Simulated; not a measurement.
# PrSi2, PBE: a self-consistent calculation at fixed positions

Program: an electronic-structure code (development build), plane waves with its own PAW datasets. The cell is a known structure type with other elements put in, then strained and with its atoms displaced. It was generated, and needn't be a real material.

## Input

Lengths are in Å, energies in eV and positions fractional. Keys for the starting density, mixing and convergence are left out.

```yaml
crystal:
  lattice:
    - [3.950318, 0.019092, 0.004043]
    - [-1.958624, 3.399727, 0.000442]
    - [0.004228, 0.002974, 4.12662]
  atoms:
    - { symbol: Pr, position: [0.015492, 0.025446, 0.989132] }
    - { symbol: Si, position: [0.364682, 0.655132, 0.545782] }
    - { symbol: Si, position: [0.682249, 0.338592, 0.508805] }
kpoints:
  mp_grid: { grid: [5, 5, 4], shift: [0.5, 0.0, 0.0] }
magnetization:
  spin_polarized: false
scf:
  occupations: { method: fermi_dirac }
  lower_state_search: "off"
hamiltonian:
  pseudopotentials: { kind: paw }
  xc: pbe
basis:
  ecutwfc: 420
```

## Result

- Free energy: -8207.4780 eV per cell, -2735.8260 eV per atom (its zero depends on the PAW datasets)
- Energy extrapolated to zero smearing: -8207.3225 eV per cell
- Valence electrons: 21
- k-points at the start of the run: 51
- Spin: not polarised

Electrons near each atom are the smooth valence density's integral over a sphere (radii in Å: Pr 1.40, Si 1.40). The spheres may overlap, only waves up to 11 Å⁻¹ are summed, and the values aren't ionic charges.

| Atom | Electrons |
|---|---|
| Pr 1 | 10.56 |
| Si 2 | 3.84 |
| Si 3 | 3.82 |

Long-wave Fourier components of the smooth valence density, as its integral over the cell times exp(-iG·r), in electrons:

| h k l | d, Å | Re | Im |
|---|---|---|---|
| 0 0 1 | 4.127 | 4.00 | 1.28 |
| 1 0 0 | 3.432 | 4.98 | -0.40 |
| 0 1 0 | 3.409 | 4.86 | -1.11 |
| 1 -1 0 | 3.404 | 5.40 | 0.64 |
| 1 0 1 | 2.642 | 5.38 | -0.41 |
| 1 0 -1 | 2.636 | 5.03 | -0.73 |
| 0 1 1 | 2.630 | 5.06 | -0.49 |
| 1 -1 1 | 2.627 | 4.74 | 0.47 |
| 0 1 -1 | 2.626 | 5.21 | -0.84 |
| 1 -1 -1 | 2.624 | 5.13 | -0.04 |
| 0 0 2 | 2.063 | 2.67 | 0.27 |
| 1 1 0 | 1.978 | 2.24 | -0.58 |
| 2 -1 0 | 1.975 | 2.28 | -0.08 |
| 1 -2 0 | 1.962 | 2.14 | 0.50 |

This state isn't known to be the ground state.
